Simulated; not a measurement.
# Au2Sb4La2, RPBE: a self-consistent calculation at fixed positions

Program: an electronic-structure code (development build), plane waves with its own PAW datasets. The cell is strained, with displaced atoms. It was generated, and needn't be a real material.

## Input

Lengths are in Å, energies in eV and positions fractional. Keys for the starting density, mixing and convergence are left out.

```yaml
crystal:
  lattice:
    - [4.45418, -0.001968, -0.014291]
    - [-0.001968, 4.469055, 0.010898]
    - [-0.033608, 0.025628, 10.449974]
  atoms:
    - { symbol: Au, position: [0.762005, 0.251668, 0.985905] }
    - { symbol: Au, position: [0.309325, 0.755787, 0.015189] }
    - { symbol: Sb, position: [0.199104, 0.270043, 0.162604] }
    - { symbol: Sb, position: [0.762279, 0.723562, 0.843971] }
    - { symbol: La, position: [0.264778, 0.340231, 0.715243] }
    - { symbol: La, position: [0.562253, 0.812481, 0.238067] }
    - { symbol: Sb, position: [0.755999, 0.266971, 0.498016] }
    - { symbol: Sb, position: [0.257396, 0.722549, 0.465946] }
kpoints:
  mp_grid: { grid: [4, 4, 2], shift: [0.5, 0.0, 0.0] }
magnetization:
  spin_polarized: false
scf:
  occupations: { method: cold, width: 0.0135 }
  lower_state_search: "off"
hamiltonian:
  pseudopotentials: { kind: paw }
  xc: rpbe
basis:
  ecutwfc: 420
```

## Result

- Free energy: -64821.1860 eV per cell, -8102.6483 eV per atom (its zero depends on the PAW datasets)
- Energy extrapolated to zero smearing: -64821.1859 eV per cell
- Valence electrons: 120
- k-points at the start of the run: 16
- Spin: not polarised

Electrons near each atom are the smooth valence density's integral over a sphere (radii in Å: Au 1.40, Sb 1.40, La 1.40). The spheres may overlap, only waves up to 11 Å⁻¹ are summed, and the values aren't ionic charges.

| Atom | Electrons |
|---|---|
| Au 1 | 17.97 |
| Au 2 | 18.06 |
| Sb 3 | 13.37 |
| Sb 4 | 13.29 |
| La 5 | 8.26 |
| La 6 | 8.56 |
| Sb 7 | 13.11 |
| Sb 8 | 13.21 |

Long-wave Fourier components of the smooth valence density, as its integral over the cell times exp(-iG·r), in electrons:

| h k l | d, Å | Re | Im |
|---|---|---|---|
| 0 0 1 | 10.450 | 22.0 | -3.87 |
| 0 0 2 | 5.225 | 30.3 | 1.24 |
| 0 1 0 | 4.469 | -7.18 | 0.42 |
| 1 0 0 | 4.454 | -6.82 | -2.52 |
| 0 1 1 | 4.116 | -0.31 | -3.44 |
| 1 0 -1 | 4.107 | 12.5 | -0.78 |
| 0 1 -1 | 4.102 | 5.45 | 7.81 |
| 1 0 1 | 4.088 | -16.8 | 6.48 |
| 0 0 3 | 3.483 | -10.3 | -4.38 |
| 0 1 2 | 3.404 | -18.1 | -1.47 |
| 1 0 -2 | 3.400 | 19.3 | 5.03 |
| 0 1 -2 | 3.388 | 17.0 | -0.64 |
| 1 0 2 | 3.379 | -20.2 | 4.54 |
| 1 -1 0 | 3.156 | -21.0 | 14.4 |

This state isn't known to be the ground state.
